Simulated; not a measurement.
# Pd2Ta, a composed functional: a self-consistent calculation at fixed positions

Program: an electronic-structure code (development build), plane waves with its own PAW datasets. The cell is a known structure type with other elements put in, at an estimated volume. It was generated, and needn't be a real material.

## Input

Lengths are in Å, energies in eV and positions fractional. Keys for the starting density, mixing and convergence are left out.

```yaml
crystal:
  lattice:
    - [4.37154914, 0.0, 0.0]
    - [-2.18577457, 3.78587484, 0.0]
    - [0.0, 0.0, 2.57760848]
  atoms:
    - { symbol: Pd, position: [0.3333, 0.6667, 0.5] }
    - { symbol: Pd, position: [0.6666, 0.3333, 0.5] }
    - { symbol: Ta, position: [0.0, 0.0, 0.0] }
kpoints:
  mp_grid: { grid: [5, 5, 7], shift: [0.0, 0.0, 0.0] }
magnetization:
  spin_polarized: false
scf:
  occupations: { method: fermi_dirac }
  lower_state_search: "off"
hamiltonian:
  pseudopotentials: { kind: paw }
  xc:
    exchange: { pbe: { weight: 1.0, kappa: 1.166, mu: 0.1067 } }
    correlation: lyp
basis:
  ecutwfc: 420
```

## Result

- Free energy: -23521.7057 eV per cell, -7840.5686 eV per atom (its zero depends on the PAW datasets)
- Energy extrapolated to zero smearing: -23521.6579 eV per cell
- Valence electrons: 49
- k-points at the start of the run: 36
- Spin: not polarised

Electrons near each atom are the smooth valence density's integral over a sphere (radii in Å: Pd 1.40, Ta 1.40). The spheres may overlap, only waves up to 11 Å⁻¹ are summed, and the values aren't ionic charges.

| Atom | Electrons |
|---|---|
| Pd 1 | 17.81 |
| Pd 2 | 17.81 |
| Ta 3 | 11.50 |

Long-wave Fourier components of the smooth valence density, as the integral over the cell of the density times exp(-iG·r), in electrons:

| h k l | d, Å | Re | Im |
|---|---|---|---|
| 0 1 0 | 3.786 | -5.26 | 0.00 |
| 1 0 0 | 3.786 | -5.26 | 0.00 |
| 1 -1 0 | 3.786 | -5.26 | 0.00 |
| 0 0 1 | 2.578 | -15.0 | 0.00 |
| 1 1 0 | 2.186 | 20.8 | 0.01 |
| 1 -2 0 | 2.186 | 20.8 | 0.01 |
| 2 -1 0 | 2.186 | 20.8 | 0.01 |
| 0 1 1 | 2.131 | 11.9 | 0.00 |
| 0 1 -1 | 2.131 | 11.9 | 0.00 |
| 1 0 1 | 2.131 | 11.9 | 0.00 |
| 1 0 -1 | 2.131 | 11.9 | 0.00 |
| 1 -1 1 | 2.131 | 11.9 | 0.00 |
| 1 -1 -1 | 2.131 | 11.9 | 0.00 |
| 0 2 0 | 1.893 | -3.63 | 0.00 |

This state isn't known to be the ground state.
